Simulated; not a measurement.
# Mn2Ce2, PBE: a self-consistent calculation at fixed positions

Program: an electronic-structure code (development build), plane waves with its own PAW datasets. The cell is disordered. It was generated, and needn't be a real material.

## Input

Lengths are in Å, energies in eV and positions fractional. Keys for the starting density, mixing and convergence are left out.

```yaml
crystal:
  lattice:
    - [4.18282, 0.209733, 0.417511]
    - [0.878656, 4.882665, -0.626732]
    - [-0.65868, -0.941946, 4.664682]
  atoms:
    - { symbol: Mn, position: [0.891253, 0.662871, 0.026057] }
    - { symbol: Mn, position: [0.419956, 0.603498, 0.276294] }
    - { symbol: Ce, position: [0.733702, 0.193257, 0.546194] }
    - { symbol: Ce, position: [0.294789, 0.035768, 0.97357] }
kpoints:
  mp_grid: { grid: [5, 4, 4], shift: [0.5, 0.0, 0.0] }
magnetization:
  spin_polarized: false
scf:
  occupations: { method: fermi_dirac }
  lower_state_search: "off"
hamiltonian:
  pseudopotentials: { kind: paw }
  xc: pbe
basis:
  ecutwfc: 420
```

## Result

- Free energy: -20946.4639 eV per cell, -5236.6160 eV per atom (its zero depends on the PAW datasets)
- Energy extrapolated to zero smearing: -20946.2705 eV per cell
- Valence electrons: 54
- k-points at the start of the run: 42
- Spin: not polarised

Electrons near each atom are the smooth valence density's integral over a sphere (radii in Å: Mn 1.40, Ce 1.40). The spheres may overlap, only waves up to 11 Å⁻¹ are summed, and the values aren't ionic charges.

| Atom | Electrons |
|---|---|
| Mn 1 | 14.51 |
| Mn 2 | 14.43 |
| Ce 3 | 9.47 |
| Ce 4 | 9.54 |

Long-wave Fourier components of the smooth valence density, as its integral over the cell times exp(-iG·r), in electrons:

| h k l | d, Å | Re | Im |
|---|---|---|---|
| 0 1 0 | 4.606 | -6.49 | 9.60 |
| 0 0 1 | 4.522 | 10.6 | -11.1 |
| 1 0 0 | 4.113 | -3.89 | 2.09 |
| 0 1 -1 | 3.956 | -11.3 | 1.27 |
| 1 1 0 | 3.441 | 2.80 | -0.26 |
| 1 1 -1 | 3.105 | -17.2 | 5.41 |
| 1 0 1 | 3.078 | 4.21 | 5.88 |
| 1 0 -1 | 3.008 | 13.0 | -8.76 |
| 1 -1 0 | 2.795 | 1.30 | -3.75 |
| 0 1 1 | 2.793 | 7.27 | 19.7 |
| 1 -1 1 | 2.651 | 11.1 | -20.1 |
| 1 1 1 | 2.477 | -14.6 | -7.65 |
| 0 2 -1 | 2.403 | 9.06 | -3.94 |
| 0 1 -2 | 2.367 | 6.00 | -0.23 |

This state isn't known to be the ground state.
